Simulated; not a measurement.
# Co2, PBE: a self-consistent calculation at fixed positions

Program: an electronic-structure code (development build), plane waves with its own PAW datasets. The cell is a known structure type with other elements put in, at an estimated volume. It was generated, and needn't be a real material.

## Input

Lengths are in Å, energies in eV and positions fractional. Keys for the starting density, mixing and convergence are left out.

```yaml
crystal:
  lattice:
    - [2.80393822, 0.0, 0.0]
    - [0.0, 2.80393822, 0.0]
    - [0.0, 0.0, 2.80393822]
  atoms:
    - { symbol: Co, position: [0.0, 0.0, 0.0], spin: 2.41, spin_axis: [0.0, 0.0, 1.0] }
    - { symbol: Co, position: [0.5, 0.5, 0.5], spin: 2.41, spin_axis: [1.0, 0.0, 0.0] }
kpoints:
  mp_grid: { grid: [6, 6, 6], shift: [0.0, 0.0, 0.0] }
magnetization:
  noncollinear: true
  spin_orbit: false
scf:
  occupations: { method: fermi_dirac }
hamiltonian:
  pseudopotentials: { kind: paw }
  xc: pbe
basis:
  ecutwfc: 420
```

## Result

The moments were held by a constraint that the input above leaves out: spin_locking {"lock_directions": true}.

- Free energy: -10251.7152 eV per cell, -5125.8576 eV per atom (its zero depends on the PAW datasets)
- Energy extrapolated to zero smearing: -10251.6423 eV per cell
- Valence electrons: 34
- k-points at the start of the run: 20
- Spin: spinor wavefunctions
- Total spin moment of the cell: about (1.3, 0.0, 1.3) μB

Electrons near each atom are the smooth valence density's integral over a sphere (radii in Å: Co 1.39). The spheres may overlap, only waves up to 11 Å⁻¹ are summed, and the values aren't ionic charges. The spin moments are the program's own, under a smooth weight round each atom that overlaps its neighbours', so an atom can show some of a neighbour's spin and they needn't add up to the total.

| Atom | Electrons | Spin moment (x, y, z), μB |
|---|---|---|
| Co 1 | 16.95 | 0.02, 0.00, 1.28 |
| Co 2 | 16.95 | 1.28, 0.00, 0.02 |

Long-wave Fourier components of the smooth valence density, as its integral over the cell times exp(-iG·r), in electrons:

| h k l | d, Å | Re | Im |
|---|---|---|---|
| 0 1 1 | 1.983 | 18.9 | 0.00 |
| 0 1 -1 | 1.983 | 18.9 | 0.00 |
| 1 0 1 | 1.983 | 18.9 | 0.00 |
| 1 0 -1 | 1.983 | 18.9 | 0.00 |
| 1 1 0 | 1.983 | 18.9 | 0.00 |
| 1 -1 0 | 1.983 | 18.9 | 0.00 |
| 0 0 2 | 1.402 | 12.9 | 0.00 |
| 0 2 0 | 1.402 | 12.9 | 0.00 |
| 2 0 0 | 1.402 | 12.9 | 0.00 |
| 1 1 2 | 1.145 | 9.31 | 0.00 |
| 1 1 -2 | 1.145 | 9.31 | 0.00 |
| 1 -1 2 | 1.145 | 9.31 | 0.00 |
| 1 -1 -2 | 1.145 | 9.31 | 0.00 |
| 1 2 1 | 1.145 | 9.31 | 0.00 |
